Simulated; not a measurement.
# NdZn5, LDA with spin-orbit coupling: a self-consistent calculation at fixed positions

Program: an electronic-structure code (development build), plane waves with its own PAW datasets. The cell is strained, with displaced atoms. It was generated, and needn't be a real material.

## Input

Lengths are in Å, energies in eV and positions fractional. Keys for the starting density, mixing and convergence are left out.

```yaml
crystal:
  lattice:
    - [2.709178, 4.824965, 0.003748]
    - [-2.73477, 4.83974, 0.019924]
    - [-0.012701, 0.010731, 4.305616]
  atoms:
    - { symbol: Nd, position: [0.009522, 0.009054, 0.981734], spin: 3, spin_axis: [0.48959, 0.87195, 0.00068] }
    - { symbol: Zn, position: [0.50348, 0.509106, 0.515889] }
    - { symbol: Zn, position: [0.480639, 0.007976, 0.500428] }
    - { symbol: Zn, position: [0.00397, 0.509034, 0.499275] }
    - { symbol: Zn, position: [0.327957, 0.33317, 0.02186] }
    - { symbol: Zn, position: [0.666021, 0.664675, 0.999479] }
kpoints:
  mp_grid: { grid: [4, 4, 4], shift: [0.0, 0.5, 0.0] }
magnetization:
  noncollinear: true
  spin_orbit: true
scf:
  occupations: { method: fermi_dirac }
hamiltonian:
  pseudopotentials: { kind: paw_fr }
  xc: lda
basis:
  ecutwfc: 420
```

## Result

- Free energy: -23383.5721 eV per cell, -3897.2620 eV per atom (its zero depends on the PAW datasets)
- Energy extrapolated to zero smearing: -23383.3831 eV per cell
- Valence electrons: 74
- k-points at the start of the run: 64
- Spin: spinor wavefunctions
- Total spin moment of the cell: about (3.2, 1.6, 0.0) μB

Electrons near each atom are the smooth valence density's integral over a sphere (radii in Å: Nd 1.40, Zn 1.40). The spheres may overlap, only waves up to 11 Å⁻¹ are summed, and the values aren't ionic charges. The spin moments are the program's own, under a smooth weight round each atom that overlaps its neighbours', so an atom can show some of a neighbour's spin and they needn't add up to the total.

| Atom | Electrons | Spin moment (x, y, z), μB |
|---|---|---|
| Nd 1 | 11.51 | 2.74, 1.43, -0.02 |
| Zn 2 | 11.28 | 0.01, 0.00, 0.00 |
| Zn 3 | 11.32 | 0.01, 0.00, 0.00 |
| Zn 4 | 11.33 | 0.01, 0.00, 0.00 |
| Zn 5 | 11.36 | 0.01, 0.01, 0.00 |
| Zn 6 | 11.38 | 0.01, 0.01, 0.00 |

Long-wave Fourier components of the smooth valence density, as its integral over the cell times exp(-iG·r), in electrons:

| h k l | d, Å | Re | Im |
|---|---|---|---|
| 1 1 0 | 4.832 | -10.7 | -2.17 |
| 0 1 0 | 4.754 | -10.6 | 0.01 |
| 1 0 0 | 4.732 | -10.2 | -2.07 |
| 0 0 1 | 4.306 | -0.77 | 0.71 |
| 1 1 1 | 3.223 | 8.19 | 1.79 |
| 1 1 -1 | 3.207 | 5.71 | -2.86 |
| 0 1 1 | 3.203 | 5.86 | -0.37 |
| 1 0 -1 | 3.189 | 8.19 | 0.16 |
| 1 0 1 | 3.180 | 6.07 | 0.99 |
| 0 1 -1 | 3.179 | 7.92 | -1.53 |
| 1 2 0 | 2.779 | 13.9 | -0.68 |
| 2 1 0 | 2.766 | 13.7 | 2.91 |
| 1 -1 0 | 2.722 | 13.8 | -1.17 |
| 2 2 0 | 2.416 | 19.3 | -2.78 |

This state isn't known to be the ground state. An open f shell has many self-consistent states, and a run often ends in a higher one.
